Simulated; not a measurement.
# Rb4Ge2Se6, a composed functional: a self-consistent calculation at fixed positions

Program: an electronic-structure code (development build), plane waves with its own PAW datasets. The cell is a known structure type with other elements put in, then strained and with its atoms displaced. It was generated, and needn't be a real material.

## Input

Lengths are in Å, energies in eV and positions fractional. Keys for the starting density, mixing and convergence are left out.

```yaml
crystal:
  lattice:
    - [0.004806, 7.153059, -0.000474]
    - [6.95692, -3.571851, -0.004586]
    - [1.228392, 3.577891, -8.162436]
  atoms:
    - { symbol: Rb, position: [0.842322, 0.567191, 0.835846] }
    - { symbol: Rb, position: [0.100757, 0.401669, 0.165963] }
    - { symbol: Rb, position: [0.281132, 0.200983, 0.641805] }
    - { symbol: Rb, position: [0.687528, 0.788192, 0.371186] }
    - { symbol: Ge, position: [0.413618, 0.044003, 0.189626] }
    - { symbol: Ge, position: [0.548821, 0.960283, 0.835102] }
    - { symbol: Se, position: [0.750208, 0.004555, 0.990901] }
    - { symbol: Se, position: [0.247566, 0.986216, 0.001423] }
    - { symbol: Se, position: [0.556754, 0.383901, 0.240775] }
    - { symbol: Se, position: [0.412213, 0.650373, 0.787878] }
    - { symbol: Se, position: [0.223717, 0.86671, 0.400018] }
    - { symbol: Se, position: [0.7775, 0.181753, 0.597606] }
kpoints:
  mp_grid: { grid: [3, 3, 3], shift: [0.5, 0.5, 0.5] }
magnetization:
  spin_polarized: false
scf:
  occupations: { method: cold, width: 0.1353 }
  lower_state_search: "off"
hamiltonian:
  pseudopotentials: { kind: paw }
  xc: { exchange: { pbe: 0.43, slater: 0.57 }, correlation: lyp }
basis:
  ecutwfc: 420
```

## Result

- Free energy: -53607.8438 eV per cell, -4467.3203 eV per atom (its zero depends on the PAW datasets)
- Energy extrapolated to zero smearing: -53607.8438 eV per cell
- Valence electrons: 160
- k-points at the start of the run: 14
- Spin: not polarised

Electrons near each atom are the smooth valence density's integral over a sphere (radii in Å: Rb 1.40, Ge 1.40, Se 1.40). The spheres may overlap, only waves up to 11 Å⁻¹ are summed, and the values aren't ionic charges.

| Atom | Electrons |
|---|---|
| Rb 1 | 7.42 |
| Rb 2 | 7.43 |
| Rb 3 | 7.43 |
| Rb 4 | 7.44 |
| Ge 5 | 13.59 |
| Ge 6 | 13.58 |
| Se 7 | 15.12 |
| Se 8 | 15.28 |
| Se 9 | 14.98 |
| Se 10 | 15.12 |
| Se 11 | 15.41 |
| Se 12 | 15.04 |

Long-wave Fourier components of the smooth valence density, as its integral over the cell times exp(-iG·r), in electrons:

| h k l | d, Å | Re | Im |
|---|---|---|---|
| 0 0 1 | 8.161 | 19.0 | -0.35 |
| 0 1 0 | 6.881 | 41.4 | -1.02 |
| 1 0 1 | 6.061 | -22.7 | -0.72 |
| 1 -1 0 | 6.055 | -25.0 | -3.43 |
| 1 0 0 | 5.785 | -37.6 | -3.77 |
| 1 -1 1 | 5.780 | -37.3 | -2.67 |
| 0 1 1 | 5.697 | 6.31 | 4.56 |
| 0 1 -1 | 4.912 | 23.0 | 4.09 |
| 1 0 2 | 4.280 | 33.7 | -4.14 |
| 1 -1 -1 | 4.278 | 33.1 | 10.2 |
| 0 0 2 | 4.081 | -10.4 | 7.99 |
| 1 0 -1 | 3.998 | 2.26 | -1.80 |
| 1 -1 2 | 3.997 | -3.54 | 2.20 |
| 1 1 1 | 3.871 | -18.8 | 2.00 |

This state isn't known to be the ground state.
